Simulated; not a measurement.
# FeMg7O8, r2SCAN +U: a self-consistent calculation at fixed positions

Program: an electronic-structure code (development build), plane waves with its own PAW datasets. The cell is a crystal's, with a point defect. It was generated, and needn't be a real material.

## Input

Lengths are in Å, energies in eV and positions fractional. Keys for the starting density, mixing and convergence are left out.

```yaml
crystal:
  lattice:
    - [0.0, 4.22026448, 4.22026448]
    - [4.22026448, 0.0, 4.22026448]
    - [4.22026448, 4.22026448, 0.0]
  atoms:
    - { symbol: Fe, position: [0.0, 0.0, 0.0] }
    - { symbol: Mg, position: [0.0, 0.0, 0.5] }
    - { symbol: Mg, position: [0.0, 0.5, 0.0] }
    - { symbol: Mg, position: [0.0, 0.5, 0.5] }
    - { symbol: Mg, position: [0.5, 0.0, 0.0] }
    - { symbol: Mg, position: [0.5, 0.0, 0.5] }
    - { symbol: Mg, position: [0.5, 0.5, 0.0] }
    - { symbol: Mg, position: [0.5, 0.5, 0.5] }
    - { symbol: O, position: [0.25, 0.25, 0.25] }
    - { symbol: O, position: [0.25, 0.25, 0.75] }
    - { symbol: O, position: [0.25, 0.75, 0.25] }
    - { symbol: O, position: [0.25, 0.75, 0.75] }
    - { symbol: O, position: [0.75, 0.25, 0.25] }
    - { symbol: O, position: [0.75, 0.25, 0.75] }
    - { symbol: O, position: [0.75, 0.75, 0.25] }
    - { symbol: O, position: [0.75, 0.75, 0.75] }
kpoints:
  mp_grid: { grid: [4, 4, 4], shift: [0.0, 0.0, 0.0] }
magnetization:
  spin_polarized: true
  initial_magnetization: 4.0
scf:
  occupations: { method: fermi_dirac }
hamiltonian:
  pseudopotentials: { kind: paw }
  xc: r2scan
  hubbard:
    projectors: all-electron-ortho-atomic
    sites: [{ species: Fe, l: d, u_eff: 6.06 }]
basis:
  ecutwfc: 500
```

## Result

- Free energy: -22541.4605 eV per cell, -1408.8413 eV per atom (its zero depends on the PAW datasets)
- Energy extrapolated to zero smearing: -22541.4605 eV per cell
- Valence electrons: 134
- k-points at the start of the run: 36 (the crystal's symmetry wasn't imposed)
- Spin: collinear
- Total spin moment of the cell: about -4.0 μB

Electrons near each atom are the smooth valence density's integral over a sphere (radii in Å: Fe 1.40, Mg 1.40, O 0.95). The spheres may overlap, only waves up to 11 Å⁻¹ are summed, and the values aren't ionic charges. The spin moments are the program's own, from other spheres that don't overlap.

| Atom | Electrons | Spin moment, μB |
|---|---|---|
| Fe 1 | 15.62 | -3.50 |
| Mg 2 | 9.68 | 0.00 |
| Mg 3 | 9.68 | 0.00 |
| Mg 4 | 9.69 | 0.00 |
| Mg 5 | 9.68 | 0.00 |
| Mg 6 | 9.69 | 0.00 |
| Mg 7 | 9.68 | 0.00 |
| Mg 8 | 9.68 | -0.01 |
| O 9 | 5.82 | 0.00 |
| O 10 | 5.83 | -0.03 |
| O 11 | 5.83 | -0.03 |
| O 12 | 5.83 | -0.03 |
| O 13 | 5.83 | -0.03 |
| O 14 | 5.83 | -0.03 |
| O 15 | 5.83 | -0.03 |
| O 16 | 5.82 | 0.00 |

Eigenvalues of the Hubbard occupation matrices (spin up; spin down):

- Fe 1 3d: 0.03 0.03 0.09 0.10 0.99; 1.00 1.00 1.00 1.00 1.00

Long-wave Fourier components of the smooth valence density, as its integral over the cell times exp(-iG·r), in electrons:

| h k l | d, Å | Re | Im |
|---|---|---|---|
| 0 0 1 | 4.873 | 5.26 | 0.00 |
| 0 1 0 | 4.873 | 5.26 | 0.00 |
| 1 0 0 | 4.873 | 5.24 | 0.00 |
| 1 1 1 | 4.873 | 5.24 | 0.00 |
| 0 1 1 | 4.220 | 4.98 | 0.00 |
| 1 0 1 | 4.220 | 5.04 | 0.00 |
| 1 1 0 | 4.220 | 5.04 | 0.00 |
| 0 1 -1 | 2.984 | 4.32 | 0.00 |
| 1 0 -1 | 2.984 | 4.20 | 0.00 |
| 1 1 2 | 2.984 | 4.20 | 0.00 |
| 1 2 1 | 2.984 | 4.20 | 0.00 |
| 1 -1 0 | 2.984 | 4.20 | 0.00 |
| 2 1 1 | 2.984 | 4.14 | 0.00 |
| 0 1 2 | 2.545 | 3.65 | 0.00 |

This state isn't known to be the ground state.
